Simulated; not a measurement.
# ZrS, a composed functional: a self-consistent calculation at fixed positions

Program: an electronic-structure code (development build), plane waves with its own PAW datasets. The cell is a known structure type with other elements put in, at an estimated volume. It was generated, and needn't be a real material.

## Input

Lengths are in Å, energies in eV and positions fractional. Keys for the starting density, mixing and convergence are left out.

```yaml
crystal:
  lattice:
    - [0.0, 2.747067, 2.747067]
    - [2.747067, 0.0, 2.747067]
    - [2.747067, 2.747067, 0.0]
  atoms:
    - { symbol: Zr, position: [0.0, 0.0, 0.0] }
    - { symbol: S, position: [0.5, 0.5, 0.5] }
kpoints:
  mp_grid: { grid: [3, 3, 3], shift: [0, 0, 0] }
magnetization:
  spin_polarized: false
scf:
  occupations: { method: gaussian, width: 0.0808 }
hamiltonian:
  pseudopotentials: { kind: paw }
  xc: { preset: r2scan0, exx: 0.235 }
basis:
  ecutwfc: 500
```

## Result

The hybrid ran on the mesh above. Its free energy and density were then corrected to a 6×6×6 mesh, by adding the change that an r2SCAN run showed between the two meshes.

- Free energy: -5102.5734 eV per cell, -2551.2867 eV per atom (its zero depends on the PAW datasets)
- Valence electrons: 18
- k-points at the start of the run: 4
- Spin: not polarised

Electrons near each atom are the smooth valence density's integral over a sphere (radii in Å: Zr 1.40, S 1.32). The spheres may overlap, only waves up to 11 Å⁻¹ are summed, and the values aren't ionic charges.

| Atom | Electrons |
|---|---|
| Zr 1 | 9.83 |
| S 2 | 5.50 |

Long-wave Fourier components of the smooth valence density, as its integral over the cell times exp(-iG·r), in electrons:

| h k l | d, Å | Re | Im |
|---|---|---|---|
| 0 0 1 | 3.172 | 3.32 | 0.00 |
| 0 1 0 | 3.172 | 3.32 | 0.00 |
| 1 0 0 | 3.172 | 3.32 | 0.00 |
| 1 1 1 | 3.172 | 3.32 | 0.00 |
| 0 1 1 | 2.747 | 7.41 | 0.00 |
| 1 0 1 | 2.747 | 7.41 | 0.00 |
| 1 1 0 | 2.747 | 7.41 | 0.00 |
| 1 2 1 | 1.942 | 3.65 | 0.00 |
| 2 1 1 | 1.942 | 3.65 | 0.00 |
| 0 1 -1 | 1.942 | 3.65 | 0.00 |
| 1 0 -1 | 1.942 | 3.65 | 0.00 |
| 1 1 2 | 1.942 | 3.65 | 0.00 |
| 1 -1 0 | 1.942 | 3.65 | 0.00 |
| 1 1 -1 | 1.657 | 1.87 | 0.00 |

A later search on this cell and these settings reached a state 23 meV per atom lower, so the state above isn't the ground state.
